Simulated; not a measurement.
# Fe8Al4B8, PBE: a self-consistent calculation at fixed positions

Program: an electronic-structure code (development build), plane waves with its own PAW datasets. The cell is a slab in vacuum. It was generated, and needn't be a real material.

## Input

Lengths are in Å, energies in eV and positions fractional. Keys for the starting density, mixing and convergence are left out.

```yaml
crystal:
  lattice:
    - [2.807259, 0.0, 0.0]
    - [0.021468, 2.882509, 0.0]
    - [0.0, 0.0, 31.776208]
  atoms:
    - { symbol: Fe, position: [0.037382, 0.531225, 0.140501] }
    - { symbol: Fe, position: [0.980585, 0.094401, 0.316418] }
    - { symbol: Fe, position: [0.066374, 0.560288, 0.4841] }
    - { symbol: Fe, position: [0.000817, 0.052025, 0.655686] }
    - { symbol: Fe, position: [0.006427, 0.1294, 0.070469] }
    - { symbol: Fe, position: [0.984605, 0.580636, 0.241555] }
    - { symbol: Fe, position: [0.055824, 0.001109, 0.414466] }
    - { symbol: Fe, position: [0.988166, 0.599158, 0.586505] }
    - { symbol: Al, position: [0.537276, 0.539845, 0.022147] }
    - { symbol: Al, position: [0.506097, 0.06595, 0.197978] }
    - { symbol: Al, position: [0.527086, 0.561466, 0.367213] }
    - { symbol: Al, position: [0.432774, 0.055428, 0.531372] }
    - { symbol: B, position: [0.413486, 0.104513, 0.116902] }
    - { symbol: B, position: [0.480964, 0.618968, 0.29586] }
    - { symbol: B, position: [0.480102, 0.050383, 0.461984] }
    - { symbol: B, position: [0.481851, 0.584837, 0.637861] }
    - { symbol: B, position: [0.452532, 0.58139, 0.096783] }
    - { symbol: B, position: [0.53278, 0.057929, 0.257503] }
    - { symbol: B, position: [0.524538, 0.588442, 0.436249] }
    - { symbol: B, position: [0.44255, 0.079504, 0.604416] }
kpoints:
  mp_grid: { grid: [6, 6, 1], shift: [0.0, 0.0, 0.0] }
magnetization:
  spin_polarized: false
scf:
  occupations: { method: fermi_dirac }
  lower_state_search: "off"
hamiltonian:
  pseudopotentials: { kind: paw }
  xc: pbe
basis:
  ecutwfc: 420
```

## Result

- Free energy: -39241.7739 eV per cell, -1962.0887 eV per atom (its zero depends on the PAW datasets)
- Energy extrapolated to zero smearing: -39241.4505 eV per cell
- Valence electrons: 164
- k-points at the start of the run: 20
- Spin: not polarised

Electrons near each atom are the smooth valence density's integral over a sphere (radii in Å: Fe 1.40, Al 1.40, B 1.15). The spheres may overlap, only waves up to 11 Å⁻¹ are summed, and the values aren't ionic charges.

| Atom | Electrons |
|---|---|
| Fe 1 | 16.86 |
| Fe 2 | 16.44 |
| Fe 3 | 16.85 |
| Fe 4 | 16.27 |
| Fe 5 | 16.75 |
| Fe 6 | 16.80 |
| Fe 7 | 16.88 |
| Fe 8 | 16.62 |
| Al 9 | 2.23 |
| Al 10 | 2.88 |
| Al 11 | 2.78 |
| Al 12 | 2.72 |
| B 13 | 4.13 |
| B 14 | 3.29 |
| B 15 | 3.85 |
| B 16 | 3.41 |
| B 17 | 4.02 |
| B 18 | 3.52 |
| B 19 | 3.86 |
| B 20 | 3.50 |

Long-wave Fourier components of the smooth valence density, as its integral over the cell times exp(-iG·r), in electrons:

| h k l | d, Å | Re | Im |
|---|---|---|---|
| 0 0 1 | 31.776 | -40.5 | -50.1 |
| 0 0 2 | 15.888 | 8.68 | -36.1 |
| 0 0 3 | 10.592 | 4.90 | -4.16 |
| 0 0 4 | 7.944 | -19.9 | -6.28 |
| 0 0 5 | 6.355 | -11.6 | -33.3 |
| 0 0 6 | 5.296 | -13.9 | 31.0 |
| 0 0 7 | 4.540 | -1.27 | -2.29 |
| 0 0 8 | 3.972 | -0.90 | 2.01 |
| 0 0 9 | 3.531 | 4.47 | -5.33 |
| 0 0 10 | 3.178 | -6.15 | -0.21 |
| 0 0 11 | 2.889 | -45.6 | 0.89 |
| 0 1 0 | 2.882 | -1.19 | 0.85 |
| 0 1 1 | 2.871 | -4.32 | -5.95 |
| 0 1 -1 | 2.871 | -0.49 | -16.9 |

This state isn't known to be the ground state.
